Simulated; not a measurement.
# HoSe2Na, PBE with spin-orbit coupling: a self-consistent calculation at fixed positions

Program: an electronic-structure code (development build), plane waves with its own PAW datasets. The cell is a known structure type with other elements put in, then strained and with its atoms displaced. It was generated, and needn't be a real material.

## Input

Lengths are in Å, energies in eV and positions fractional. Keys for the starting density, mixing and convergence are left out.

```yaml
crystal:
  lattice:
    - [1.960686, 3.434658, 0.01367]
    - [-2.159279, 3.549316, 0.097945]
    - [-0.074723, -2.220232, 7.339572]
  atoms:
    - { symbol: Ho, position: [0.045043, 0.940265, 0.994341], spin: 4, spin_axis: [-0.00974, -0.28953, 0.95712] }
    - { symbol: Se, position: [0.294088, 0.200269, 0.753362] }
    - { symbol: Se, position: [0.737013, 0.753022, 0.231788] }
    - { symbol: Na, position: [0.4997, 0.514177, 0.509304] }
kpoints:
  mp_grid: { grid: [5, 5, 3], shift: [0.0, 0.0, 0.5] }
magnetization:
  noncollinear: true
  spin_orbit: true
scf:
  occupations: { method: fermi_dirac }
hamiltonian:
  pseudopotentials: { kind: paw_fr }
  xc: pbe
basis:
  ecutwfc: 420
```

## Result

- Free energy: -23763.6071 eV per cell, -5940.9018 eV per atom (its zero depends on the PAW datasets)
- Energy extrapolated to zero smearing: -23763.5818 eV per cell
- Valence electrons: 62
- k-points at the start of the run: 75
- Spin: spinor wavefunctions
- Total spin moment of the cell: about (0.5, 0.5, 3.6) μB

Electrons near each atom are the smooth valence density's integral over a sphere (radii in Å: Ho 1.40, Se 1.40, Na 1.40). The spheres may overlap, only waves up to 11 Å⁻¹ are summed, and the values aren't ionic charges. The spin moments are the program's own, under a smooth weight round each atom that overlaps its neighbours', so an atom can show some of a neighbour's spin and they needn't add up to the total.

| Atom | Electrons | Spin moment (x, y, z), μB |
|---|---|---|
| Ho 1 | 18.74 | 0.47, 0.48, 3.36 |
| Se 2 | 15.07 | 0.00, 0.00, 0.01 |
| Se 3 | 15.08 | 0.00, 0.00, 0.02 |
| Na 4 | 8.24 | 0.00, 0.00, 0.00 |

Long-wave Fourier components of the smooth valence density, as its integral over the cell times exp(-iG·r), in electrons:

| h k l | d, Å | Re | Im |
|---|---|---|---|
| 0 0 1 | 7.370 | 12.7 | 1.26 |
| 0 0 2 | 3.685 | -2.10 | -2.05 |
| 0 1 0 | 3.612 | 10.9 | 6.74 |
| 1 1 -1 | 3.429 | 6.28 | 1.03 |
| 1 0 0 | 3.409 | 2.76 | -3.67 |
| 0 1 -1 | 3.401 | -2.18 | 2.35 |
| 1 1 0 | 3.353 | -2.14 | -0.43 |
| 1 0 -1 | 3.319 | -2.41 | -0.74 |
| 0 1 1 | 3.106 | 41.2 | 8.80 |
| 1 1 -2 | 2.911 | 40.9 | -0.47 |
| 1 0 1 | 2.909 | 40.0 | -4.63 |
| 1 1 1 | 2.777 | 4.55 | 2.40 |
| 1 0 -2 | 2.749 | 6.33 | -5.33 |
| 0 1 -2 | 2.742 | -0.50 | 3.29 |

This state isn't known to be the ground state. An open f shell has many self-consistent states, and a run often ends in a higher one.
